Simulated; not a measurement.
# K4HgP2C, PBE: a self-consistent calculation at fixed positions

Program: an electronic-structure code (development build), plane waves with its own PAW datasets. The cell is a crystal's, with a point defect. It was generated, and needn't be a real material.

## Input

Lengths are in Å, energies in eV and positions fractional. Keys for the starting density, mixing and convergence are left out.

```yaml
crystal:
  lattice:
    - [2.713677, 4.859056, -0.040692]
    - [-2.847861, 4.936527, -0.026467]
    - [0.022173, -3.326674, 9.06934]
  atoms:
    - { symbol: K, position: [0.381388, 0.340826, 0.151327] }
    - { symbol: K, position: [0.615581, 0.626316, 0.850694] }
    - { symbol: Hg, position: [0.992855, 0.018951, 0.01986] }
    - { symbol: P, position: [0.089739, 0.085716, 0.272438] }
    - { symbol: P, position: [0.891428, 0.912328, 0.745379] }
    - { symbol: K, position: [0.203559, 0.200958, 0.619401] }
    - { symbol: K, position: [0.795839, 0.805055, 0.374173] }
    - { symbol: C, position: [0.490331, 0.637015, 0.525909] }
kpoints:
  mp_grid: { grid: [4, 4, 2], shift: [0.5, 0.5, 0.0] }
magnetization:
  spin_polarized: false
scf:
  occupations: { method: fermi_dirac }
  lower_state_search: "off"
hamiltonian:
  pseudopotentials: { kind: paw }
  xc: pbe
basis:
  ecutwfc: 420
```

## Result

- Free energy: -21722.6560 eV per cell, -2715.3320 eV per atom (its zero depends on the PAW datasets)
- Energy extrapolated to zero smearing: -21722.5357 eV per cell
- Valence electrons: 70
- k-points at the start of the run: 16
- Spin: not polarised

Electrons near each atom are the smooth valence density's integral over a sphere (radii in Å: K 1.40, Hg 1.40, P 1.39, C 1.06). The spheres may overlap, only waves up to 11 Å⁻¹ are summed, and the values aren't ionic charges.

| Atom | Electrons |
|---|---|
| K 1 | 7.85 |
| K 2 | 7.85 |
| Hg 3 | 18.79 |
| P 4 | 4.45 |
| P 5 | 4.23 |
| K 6 | 7.86 |
| K 7 | 7.84 |
| C 8 | 3.05 |

Long-wave Fourier components of the smooth valence density, as its integral over the cell times exp(-iG·r), in electrons:

| h k l | d, Å | Re | Im |
|---|---|---|---|
| 0 0 1 | 9.046 | 11.9 | -1.96 |
| 1 1 -1 | 4.830 | 11.0 | 2.12 |
| 0 1 0 | 4.814 | 16.1 | -0.38 |
| 1 0 0 | 4.697 | 12.4 | 0.77 |
| 0 1 -1 | 4.606 | 13.3 | -0.90 |
| 1 1 0 | 4.585 | 9.35 | -3.29 |
| 1 0 -1 | 4.523 | 12.2 | 4.08 |
| 0 0 2 | 4.523 | 8.05 | -4.16 |
| 1 1 -2 | 3.996 | 9.83 | -1.10 |
| 0 1 1 | 3.965 | 5.74 | -7.18 |
| 1 0 1 | 3.886 | 7.78 | -1.42 |
| 0 1 -2 | 3.638 | 29.3 | 3.34 |
| 1 1 1 | 3.611 | 28.1 | 0.42 |
| 1 0 -2 | 3.607 | 28.1 | 2.18 |

This state isn't known to be the ground state.
